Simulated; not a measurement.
# CaSb2N6, PBE: a self-consistent calculation at fixed positions

Program: an electronic-structure code (development build), plane waves with its own PAW datasets. The cell is a known structure type with other elements put in, then strained and with its atoms displaced. It was generated, and needn't be a real material.

## Input

Lengths are in Å, energies in eV and positions fractional. Keys for the starting density, mixing and convergence are left out.

```yaml
crystal:
  lattice:
    - [5.263426, 0.009357, 0.024976]
    - [-2.623609, 4.509089, -0.01246]
    - [0.023935, 3.1e-05, 5.012947]
  atoms:
    - { symbol: Ca, position: [0.999374, 0.996227, 0.992992] }
    - { symbol: Sb, position: [0.323732, 0.656931, 0.502394] }
    - { symbol: Sb, position: [0.67038, 0.338467, 0.495346] }
    - { symbol: "N", position: [0.381854, 0.00769, 0.289269] }
    - { symbol: "N", position: [0.002056, 0.373915, 0.292253] }
    - { symbol: "N", position: [0.632154, 0.62482, 0.28822] }
    - { symbol: "N", position: [0.003686, 0.629587, 0.71125] }
    - { symbol: "N", position: [0.628438, 0.998584, 0.716842] }
    - { symbol: "N", position: [0.377657, 0.373608, 0.708112] }
kpoints:
  mp_grid: { grid: [4, 4, 4], shift: [0.5, 0.5, 0.0] }
magnetization:
  spin_polarized: false
scf:
  occupations: { method: fermi_dirac }
  lower_state_search: "off"
hamiltonian:
  pseudopotentials: { kind: paw }
  xc: pbe
basis:
  ecutwfc: 420
```

## Result

- Free energy: -17075.7897 eV per cell, -1897.3100 eV per atom (its zero depends on the PAW datasets)
- Energy extrapolated to zero smearing: -17075.6105 eV per cell
- Valence electrons: 70
- k-points at the start of the run: 32
- Spin: not polarised

Electrons near each atom are the smooth valence density's integral over a sphere (radii in Å: Ca 1.40, Sb 1.40, N 1.02). The spheres may overlap, only waves up to 11 Å⁻¹ are summed, and the values aren't ionic charges.

| Atom | Electrons |
|---|---|
| Ca 1 | 8.56 |
| Sb 2 | 14.50 |
| Sb 3 | 14.61 |
| N 4 | 4.85 |
| N 5 | 4.93 |
| N 6 | 4.87 |
| N 7 | 4.91 |
| N 8 | 4.79 |
| N 9 | 4.90 |

Long-wave Fourier components of the smooth valence density, as its integral over the cell times exp(-iG·r), in electrons:

| h k l | d, Å | Re | Im |
|---|---|---|---|
| 0 0 1 | 5.013 | -22.3 | 0.20 |
| 1 0 0 | 4.554 | -6.58 | 0.06 |
| 1 -1 0 | 4.540 | -7.18 | -0.39 |
| 0 1 0 | 4.514 | -8.25 | -0.14 |
| 1 0 1 | 3.385 | 16.2 | 0.67 |
| 1 -1 1 | 3.379 | 15.8 | 0.33 |
| 1 0 -1 | 3.357 | 15.0 | -0.05 |
| 0 1 -1 | 3.354 | 18.0 | 0.00 |
| 0 1 1 | 3.354 | 16.7 | 0.88 |
| 1 -1 -1 | 3.351 | 16.6 | -0.32 |
| 2 -1 0 | 2.632 | 12.3 | 0.67 |
| 1 1 0 | 2.616 | 11.9 | 1.00 |
| 1 -2 0 | 2.608 | 12.1 | -0.24 |
| 0 0 2 | 2.506 | 4.73 | 0.83 |

This state isn't known to be the ground state.
